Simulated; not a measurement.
# ZnWO6Sr2, a composed functional: a self-consistent calculation at fixed positions

Program: an electronic-structure code (development build), plane waves with its own PAW datasets. The cell is a slab in vacuum. It was generated, and needn't be a real material.

## Input

Lengths are in Å, energies in eV and positions fractional. Keys for the starting density, mixing and convergence are left out.

```yaml
crystal:
  lattice:
    - [5.582141, 0.0, 0.0]
    - [0.016874, 5.533388, 0.0]
    - [0.0, 0.0, 19.40398013]
  atoms:
    - { symbol: Zn, position: [0.628037, 0.387567, 0.43805446] }
    - { symbol: W, position: [0.13252, 0.862727, 0.4459024] }
    - { symbol: O, position: [0.381555, 0.171733, 0.44803355] }
    - { symbol: O, position: [0.141646, 0.871645, 0.56194554] }
    - { symbol: O, position: [0.830054, 0.604072, 0.44233521] }
    - { symbol: O, position: [0.636526, 0.390259, 0.53162189] }
    - { symbol: O, position: [0.389002, 0.611155, 0.4562666] }
    - { symbol: O, position: [0.842983, 0.154745, 0.44307679] }
    - { symbol: Sr, position: [0.62085, 0.872623, 0.54442278] }
    - { symbol: Sr, position: [0.117986, 0.363649, 0.54608224] }
kpoints:
  mp_grid: { grid: [3, 3, 1], shift: [0.0, 0.0, 0.0] }
magnetization:
  spin_polarized: false
scf:
  occupations: { method: fermi_dirac, width: 0.0362 }
  lower_state_search: "off"
hamiltonian:
  pseudopotentials: { kind: paw }
  xc: { exchange: { slater: 0.29, rpw86: 0.71 }, correlation: pbesol }
efield:
  axis: 3
  dipole_correction: true
  amplitude: -0.068
basis:
  ecutwfc: 420
```

## Result

- Free energy: -24139.5965 eV per cell, -2413.9596 eV per atom (its zero depends on the PAW datasets)
- Energy extrapolated to zero smearing: -24139.5955 eV per cell
- Valence electrons: 82
- k-points at the start of the run: 5
- Spin: not polarised

Electrons near each atom are the smooth valence density's integral over a sphere (radii in Å: Zn 1.40, W 1.40, O 0.95, Sr 1.40). The spheres may overlap, only waves up to 11 Å⁻¹ are summed, and the values aren't ionic charges.

| Atom | Electrons |
|---|---|
| Zn 1 | 13.93 |
| W 2 | 11.98 |
| O 3 | 5.58 |
| O 4 | 5.49 |
| O 5 | 5.68 |
| O 6 | 5.59 |
| O 7 | 5.66 |
| O 8 | 5.60 |
| Sr 9 | 8.01 |
| Sr 10 | 8.00 |

Long-wave Fourier components of the smooth valence density, as its integral over the cell times exp(-iG·r), in electrons:

| h k l | d, Å | Re | Im |
|---|---|---|---|
| 0 0 1 | 19.404 | -76.7 | -7.99 |
| 0 0 2 | 9.702 | 61.8 | 14.5 |
| 0 0 3 | 6.468 | -40.7 | -18.3 |
| 1 0 0 | 5.582 | -2.54 | 1.71 |
| 0 1 0 | 5.533 | -3.89 | -0.95 |
| 1 0 1 | 5.364 | 4.89 | -0.18 |
| 1 0 -1 | 5.364 | 0.41 | -3.02 |
| 0 1 1 | 5.321 | 2.21 | 3.00 |
| 0 1 -1 | 5.321 | 5.42 | -1.10 |
| 0 0 4 | 4.851 | 17.6 | 18.9 |
| 1 0 2 | 4.838 | -6.80 | -1.30 |
| 1 0 -2 | 4.838 | 0.95 | 3.86 |
| 0 1 2 | 4.807 | -0.75 | -4.60 |
| 0 1 -2 | 4.807 | -6.37 | 2.74 |

This state isn't known to be the ground state.
